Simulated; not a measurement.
# F8Sc2Li2, PBE: a self-consistent calculation at fixed positions

Program: an electronic-structure code (development build), plane waves with its own PAW datasets. The cell matches entry 1535796 of the Crystallography Open Database, at 0.982 times its volume per atom.

## Input

Lengths are in Å, energies in eV and positions fractional. Keys for the starting density, mixing and convergence are left out.

```yaml
crystal:
  lattice:
    - [0.0, 4.950915, 0.0]
    - [4.950915, 0.0, 0.0]
    - [2.475457, 2.475457, -5.007476]
  atoms:
    - { symbol: F, position: [0.119, 0.3324, 0.914] }
    - { symbol: F, position: [0.8324, 0.967, 0.414] }
    - { symbol: F, position: [0.467, 0.7536, 0.914] }
    - { symbol: F, position: [0.2536, 0.619, 0.414] }
    - { symbol: F, position: [0.881, 0.6676, 0.086] }
    - { symbol: F, position: [0.1676, 0.033, 0.586] }
    - { symbol: F, position: [0.533, 0.2464, 0.086] }
    - { symbol: F, position: [0.7464, 0.381, 0.586] }
    - { symbol: Sc, position: [0.875, 0.625, 0.75] }
    - { symbol: Sc, position: [0.125, 0.375, 0.25] }
    - { symbol: Li, position: [0.375, 0.125, 0.75] }
    - { symbol: Li, position: [0.625, 0.875, 0.25] }
kpoints:
  mp_grid: { grid: [4, 4, 4], shift: [0.0, 0.0, 0.5] }
magnetization:
  spin_polarized: false
scf:
  occupations: { method: fermi_dirac }
  lower_state_search: "off"
hamiltonian:
  pseudopotentials: { kind: paw }
  xc: pbe
basis:
  ecutwfc: 420
```

## Result

- Free energy: -11168.7468 eV per cell, -930.7289 eV per atom (its zero depends on the PAW datasets)
- Energy extrapolated to zero smearing: -11168.7468 eV per cell
- Valence electrons: 84
- k-points at the start of the run: 12
- Spin: not polarised

Electrons near each atom are the smooth valence density's integral over a sphere (radii in Å: F 0.96, Sc 1.40, Li 1.40). The spheres may overlap, only waves up to 11 Å⁻¹ are summed, and the values aren't ionic charges.

| Atom | Electrons |
|---|---|
| F 1 | 6.76 |
| F 2 | 6.76 |
| F 3 | 6.76 |
| F 4 | 6.76 |
| F 5 | 6.76 |
| F 6 | 6.76 |
| F 7 | 6.76 |
| F 8 | 6.76 |
| Sc 9 | 9.89 |
| Sc 10 | 9.89 |
| Li 11 | 4.06 |
| Li 12 | 4.06 |

Long-wave Fourier components of the smooth valence density, as its integral over the cell times exp(-iG·r), in electrons:

| h k l | d, Å | Re | Im |
|---|---|---|---|
| 0 1 0 | 4.438 | -11.0 | 0.00 |
| 0 1 1 | 4.438 | -11.0 | 0.00 |
| 1 0 0 | 4.438 | 11.0 | 0.00 |
| 1 0 1 | 4.438 | -11.0 | 0.00 |
| 1 1 0 | 2.869 | -13.2 | 0.00 |
| 1 1 2 | 2.869 | 13.2 | 0.00 |
| 1 -1 1 | 2.869 | 13.2 | 0.00 |
| 1 -1 -1 | 2.869 | -13.2 | 0.00 |
| 0 1 2 | 2.768 | -4.93 | 0.00 |
| 0 1 -1 | 2.768 | -4.93 | 0.00 |
| 1 0 2 | 2.768 | 4.93 | 0.00 |
| 1 0 -1 | 2.768 | -4.93 | 0.00 |
| 0 0 2 | 2.504 | 4.52 | 0.00 |
| 0 2 1 | 2.475 | -14.6 | 0.00 |

This state isn't known to be the ground state.
